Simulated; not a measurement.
# SeYb, a composed functional: a self-consistent calculation at fixed positions

Program: an electronic-structure code (development build), plane waves with its own PAW datasets. The cell is a known structure type with other elements put in, then strained and with its atoms displaced. It was generated, and needn't be a real material.

## Input

Lengths are in Å, energies in eV and positions fractional. Keys for the starting density, mixing and convergence are left out.

```yaml
crystal:
  lattice:
    - [-0.012562, 2.777909, 2.811626]
    - [2.794894, -0.030321, 2.829385]
    - [2.757036, 2.75781, 0.007537]
  atoms:
    - { symbol: Se, position: [0.501033, 0.49045, 0.527373] }
    - { symbol: Yb, position: [0.910002, 0.10662, 0.042298] }
kpoints:
  mp_grid: { grid: [3, 3, 3], shift: [0, 0, 0] }
magnetization:
  spin_polarized: false
scf:
  occupations: { method: gaussian, width: 0.1465 }
hamiltonian:
  pseudopotentials: { kind: paw }
  xc: { preset: r2scan0, exx: 0.331 }
basis:
  ecutwfc: 500
```

## Result

The hybrid ran on the mesh above. Its free energy and density were then corrected to a 6×6×6 mesh, by adding the change that an r2SCAN run showed between the two meshes.

- Free energy: -19279.6265 eV per cell, -9639.8132 eV per atom (its zero depends on the PAW datasets)
- Valence electrons: 40
- k-points at the start of the run: 14
- Spin: not polarised

Electrons near each atom are the smooth valence density's integral over a sphere (radii in Å: Se 1.40, Yb 1.40). The spheres may overlap, only waves up to 11 Å⁻¹ are summed, and the values aren't ionic charges.

| Atom | Electrons |
|---|---|
| Se 1 | 15.43 |
| Yb 2 | 22.39 |

Long-wave Fourier components of the smooth valence density, as its integral over the cell times exp(-iG·r), in electrons:

| h k l | d, Å | Re | Im |
|---|---|---|---|
| 0 1 0 | 3.259 | 2.05 | -11.5 |
| 1 0 0 | 3.232 | 3.08 | 9.37 |
| 1 1 1 | 3.212 | 4.68 | -4.89 |
| 0 0 1 | 3.201 | 5.33 | -2.56 |
| 1 1 0 | 2.817 | 26.5 | -1.10 |
| 1 0 1 | 2.783 | 25.4 | 2.81 |
| 0 1 1 | 2.782 | 19.8 | -13.9 |
| 1 2 1 | 1.988 | 13.7 | -10.8 |
| 1 -1 0 | 1.985 | 11.6 | 10.7 |
| 0 1 -1 | 1.983 | 18.4 | -2.92 |
| 2 1 1 | 1.976 | 19.2 | 1.35 |
| 1 0 -1 | 1.970 | 15.5 | 9.98 |
| 1 1 2 | 1.950 | 16.6 | -9.09 |
| 1 2 0 | 1.703 | 0.63 | -7.67 |

This state isn't known to be the ground state.
